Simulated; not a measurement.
# Zn2P8Ca2, LDA: a self-consistent calculation at fixed positions

Program: an electronic-structure code (development build), plane waves with its own PAW datasets. The cell is a slab in vacuum. It was generated, and needn't be a real material.

## Input

Lengths are in Å, energies in eV and positions fractional. Keys for the starting density, mixing and convergence are left out.

```yaml
crystal:
  lattice:
    - [5.588392, 0.0, 0.0]
    - [2.700445, -6.708176, 0.0]
    - [0.0, 0.0, 22.08646228]
  atoms:
    - { symbol: Zn, position: [0.83073, 0.299442, 0.56821288] }
    - { symbol: Zn, position: [0.764828, 0.513618, 0.38485113] }
    - { symbol: P, position: [0.220692, 0.887863, 0.41285402] }
    - { symbol: P, position: [0.914941, 0.680979, 0.61514887] }
    - { symbol: P, position: [0.790325, 0.041229, 0.52522626] }
    - { symbol: P, position: [0.512799, 0.419195, 0.44599014] }
    - { symbol: P, position: [0.361968, 0.933161, 0.5462709] }
    - { symbol: P, position: [0.462662, 0.51833, 0.58698755] }
    - { symbol: P, position: [0.777394, 0.765745, 0.4322995] }
    - { symbol: P, position: [0.078215, 0.372565, 0.50830223] }
    - { symbol: Ca, position: [0.441997, 0.112716, 0.45125215] }
    - { symbol: Ca, position: [0.132596, 0.698239, 0.50861303] }
kpoints:
  mp_grid: { grid: [4, 3, 1], shift: [0.5, 0.5, 0.0] }
magnetization:
  spin_polarized: false
scf:
  occupations: { method: fermi_dirac, width: 0.0176 }
  lower_state_search: "off"
hamiltonian:
  pseudopotentials: { kind: paw }
  xc: lda
efield:
  axis: 3
  dipole_correction: true
  amplitude: -0.051
basis:
  ecutwfc: 420
```

## Result

- Free energy: -15833.7629 eV per cell, -1319.4802 eV per atom (its zero depends on the PAW datasets)
- Energy extrapolated to zero smearing: -15833.7565 eV per cell
- Valence electrons: 84
- k-points at the start of the run: 6
- Spin: not polarised

Electrons near each atom are the smooth valence density's integral over a sphere (radii in Å: Zn 1.40, P 1.39, Ca 1.40). The spheres may overlap, only waves up to 11 Å⁻¹ are summed, and the values aren't ionic charges.

| Atom | Electrons |
|---|---|
| Zn 1 | 11.92 |
| Zn 2 | 11.43 |
| P 3 | 4.08 |
| P 4 | 3.88 |
| P 5 | 4.45 |
| P 6 | 4.41 |
| P 7 | 4.07 |
| P 8 | 4.32 |
| P 9 | 4.50 |
| P 10 | 4.51 |
| Ca 11 | 9.18 |
| Ca 12 | 9.21 |

Long-wave Fourier components of the smooth valence density, as its integral over the cell times exp(-iG·r), in electrons:

| h k l | d, Å | Re | Im |
|---|---|---|---|
| 0 0 1 | 22.087 | -74.6 | -3.31 |
| 0 0 2 | 11.043 | 50.6 | 4.50 |
| 0 0 3 | 7.362 | -22.2 | -2.57 |
| 0 1 0 | 6.708 | -11.5 | -0.30 |
| 0 1 1 | 6.419 | 10.6 | 2.51 |
| 0 1 -1 | 6.419 | 5.78 | -0.28 |
| 0 1 2 | 5.733 | -4.75 | -3.97 |
| 0 1 -2 | 5.733 | 4.31 | -1.45 |
| 0 0 4 | 5.522 | -0.29 | -1.79 |
| 1 0 0 | 5.184 | 2.92 | 11.0 |
| 1 1 0 | 5.133 | 2.25 | -6.87 |
| 1 0 1 | 5.047 | -0.63 | -3.31 |
| 1 0 -1 | 5.047 | -4.29 | -12.0 |
| 1 1 1 | 5.000 | -6.69 | 9.30 |

This state isn't known to be the ground state.
